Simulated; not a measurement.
# Ca2F12Ti2, a composed functional: a self-consistent calculation at fixed positions

Program: an electronic-structure code (development build), plane waves with its own PAW datasets. The cell is a slab in vacuum. It was generated, and needn't be a real material.

## Input

Lengths are in Å, energies in eV and positions fractional. Keys for the starting density, mixing and convergence are left out.

```yaml
crystal:
  lattice:
    - [5.883561, 0.0, 0.0]
    - [-3.042927, -5.02482, 0.0]
    - [0.0, 0.0, 25.14830647]
  atoms:
    - { symbol: Ca, position: [0.362306, 0.631075, 0.39189992] }
    - { symbol: Ca, position: [0.075139, 0.978178, 0.5781458] }
    - { symbol: F, position: [0.003403, 0.422904, 0.43045778] }
    - { symbol: F, position: [0.692452, 0.770166, 0.60878964] }
    - { symbol: F, position: [0.140737, 0.754016, 0.33943997] }
    - { symbol: F, position: [0.836259, 0.12992, 0.52390805] }
    - { symbol: F, position: [0.159961, 0.265598, 0.33799493] }
    - { symbol: F, position: [0.853474, 0.631753, 0.52076586] }
    - { symbol: F, position: [0.781244, 0.819561, 0.35878794] }
    - { symbol: F, position: [0.437002, 0.155593, 0.53287618] }
    - { symbol: F, position: [0.578168, 0.955608, 0.4330446] }
    - { symbol: F, position: [0.279936, 0.353405, 0.62029417] }
    - { symbol: F, position: [0.602018, 0.492784, 0.43800802] }
    - { symbol: F, position: [0.265206, 0.831973, 0.61623749] }
    - { symbol: Ti, position: [0.667581, 0.280834, 0.47727793] }
    - { symbol: Ti, position: [0.422861, 0.658374, 0.66200507] }
kpoints:
  mp_grid: { grid: [4, 4, 1], shift: [0.0, 0.5, 0.0] }
magnetization:
  spin_polarized: false
scf:
  occupations: { method: fermi_dirac }
  lower_state_search: "off"
hamiltonian:
  pseudopotentials: { kind: paw }
  xc: { exchange: rpbe, correlation: lda }
efield:
  axis: 3
  dipole_correction: true
basis:
  ecutwfc: 420
```

## Result

- Free energy: -18586.9977 eV per cell, -1161.6874 eV per atom (its zero depends on the PAW datasets)
- Energy extrapolated to zero smearing: -18586.6582 eV per cell
- Valence electrons: 128
- k-points at the start of the run: 8
- Spin: not polarised

Electrons near each atom are the smooth valence density's integral over a sphere (radii in Å: Ca 1.40, F 0.96, Ti 1.40). The spheres may overlap, only waves up to 11 Å⁻¹ are summed, and the values aren't ionic charges.

| Atom | Electrons |
|---|---|
| Ca 1 | 8.90 |
| Ca 2 | 8.88 |
| F 3 | 6.73 |
| F 4 | 6.74 |
| F 5 | 6.46 |
| F 6 | 6.71 |
| F 7 | 6.44 |
| F 8 | 6.72 |
| F 9 | 6.45 |
| F 10 | 6.79 |
| F 11 | 6.75 |
| F 12 | 6.75 |
| F 13 | 6.75 |
| F 14 | 6.75 |
| Ti 15 | 11.70 |
| Ti 16 | 11.10 |

Long-wave Fourier components of the smooth valence density, as its integral over the cell times exp(-iG·r), in electrons:

| h k l | d, Å | Re | Im |
|---|---|---|---|
| 0 0 1 | 25.148 | -102 | -1.83 |
| 0 0 2 | 12.574 | 41.9 | 1.79 |
| 0 0 3 | 8.383 | 10.5 | 0.15 |
| 0 0 4 | 6.287 | -27.7 | -1.24 |
| 1 -1 0 | 5.122 | 4.08 | 8.35 |
| 1 0 0 | 5.033 | -9.43 | -1.26 |
| 0 0 5 | 5.030 | 13.5 | -1.46 |
| 0 1 0 | 5.025 | -4.52 | 11.5 |
| 1 -1 1 | 5.019 | -0.33 | 4.85 |
| 1 -1 -1 | 5.019 | 0.53 | -7.16 |
| 1 0 1 | 4.935 | 13.2 | -15.5 |
| 1 0 -1 | 4.935 | 2.26 | 2.61 |
| 0 1 1 | 4.927 | -2.25 | 0.98 |
| 0 1 -1 | 4.927 | 6.47 | -7.12 |

This state isn't known to be the ground state.
